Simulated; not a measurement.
# Mn2Ag4O8, a composed functional: a self-consistent calculation at fixed positions

Program: an electronic-structure code (development build), plane waves with its own PAW datasets. The cell is a known structure type with other elements put in, at an estimated volume. It was generated, and needn't be a real material.

## Input

Lengths are in Å, energies in eV and positions fractional. Keys for the starting density, mixing and convergence are left out.

```yaml
crystal:
  lattice:
    - [0.0, 4.56695, 4.56695]
    - [4.56695, 0.0, 4.56695]
    - [4.56695, 4.56695, 0.0]
  atoms:
    - { symbol: Mn, position: [0.0, 0.0, 0.0] }
    - { symbol: Mn, position: [0.25, 0.25, 0.25] }
    - { symbol: Ag, position: [0.625, 0.625, 0.625] }
    - { symbol: Ag, position: [0.125, 0.625, 0.625] }
    - { symbol: Ag, position: [0.625, 0.625, 0.125] }
    - { symbol: Ag, position: [0.625, 0.125, 0.625] }
    - { symbol: O, position: [0.375, 0.375, 0.375] }
    - { symbol: O, position: [0.375, 0.875, 0.875] }
    - { symbol: O, position: [0.375, 0.375, 0.875] }
    - { symbol: O, position: [0.875, 0.375, 0.875] }
    - { symbol: O, position: [0.875, 0.375, 0.375] }
    - { symbol: O, position: [0.875, 0.875, 0.875] }
    - { symbol: O, position: [0.375, 0.875, 0.375] }
    - { symbol: O, position: [0.875, 0.875, 0.375] }
kpoints:
  mp_grid: { grid: [4, 4, 4], shift: [0.0, 0.0, 0.0] }
magnetization:
  spin_polarized: false
scf:
  occupations: { method: fermi_dirac, width: 0.118 }
  lower_state_search: "off"
hamiltonian:
  pseudopotentials: { kind: paw }
  xc: { exchange: b88, correlation: lda }
basis:
  ecutwfc: 420
```

## Result

- Free energy: -43111.4658 eV per cell, -3079.3904 eV per atom (its zero depends on the PAW datasets)
- Energy extrapolated to zero smearing: -43111.1872 eV per cell
- Valence electrons: 154
- k-points at the start of the run: 8
- Spin: not polarised

Electrons near each atom are the smooth valence density's integral over a sphere (radii in Å: Mn 1.40, Ag 1.40, O 0.95). The spheres may overlap, only waves up to 11 Å⁻¹ are summed, and the values aren't ionic charges.

| Atom | Electrons |
|---|---|
| Mn 1 | 14.56 |
| Mn 2 | 14.56 |
| Ag 3 | 17.99 |
| Ag 4 | 17.99 |
| Ag 5 | 17.99 |
| Ag 6 | 17.99 |
| O 7 | 5.54 |
| O 8 | 5.54 |
| O 9 | 5.54 |
| O 10 | 5.54 |
| O 11 | 5.54 |
| O 12 | 5.54 |
| O 13 | 5.54 |
| O 14 | 5.54 |

Long-wave Fourier components of the smooth valence density, as its integral over the cell times exp(-iG·r), in electrons:

| h k l | d, Å | Re | Im |
|---|---|---|---|
| 0 0 1 | 5.274 | -10.2 | 10.2 |
| 0 1 0 | 5.274 | -10.2 | 10.2 |
| 1 0 0 | 5.274 | -10.2 | 10.2 |
| 1 1 1 | 5.274 | -10.2 | -10.2 |
| 0 1 -1 | 3.229 | 21.2 | 0.00 |
| 1 0 -1 | 3.229 | 21.2 | 0.00 |
| 1 1 2 | 3.229 | 21.2 | 0.00 |
| 1 2 1 | 3.229 | 21.2 | 0.00 |
| 1 -1 0 | 3.229 | 21.2 | 0.00 |
| 2 1 1 | 3.229 | 21.2 | 0.00 |
| 1 1 -1 | 2.754 | 26.5 | -26.5 |
| 1 2 0 | 2.754 | 26.5 | 26.5 |
| 2 1 0 | 2.754 | 26.5 | 26.5 |
| 2 2 1 | 2.754 | 26.5 | -26.5 |

This state isn't known to be the ground state.
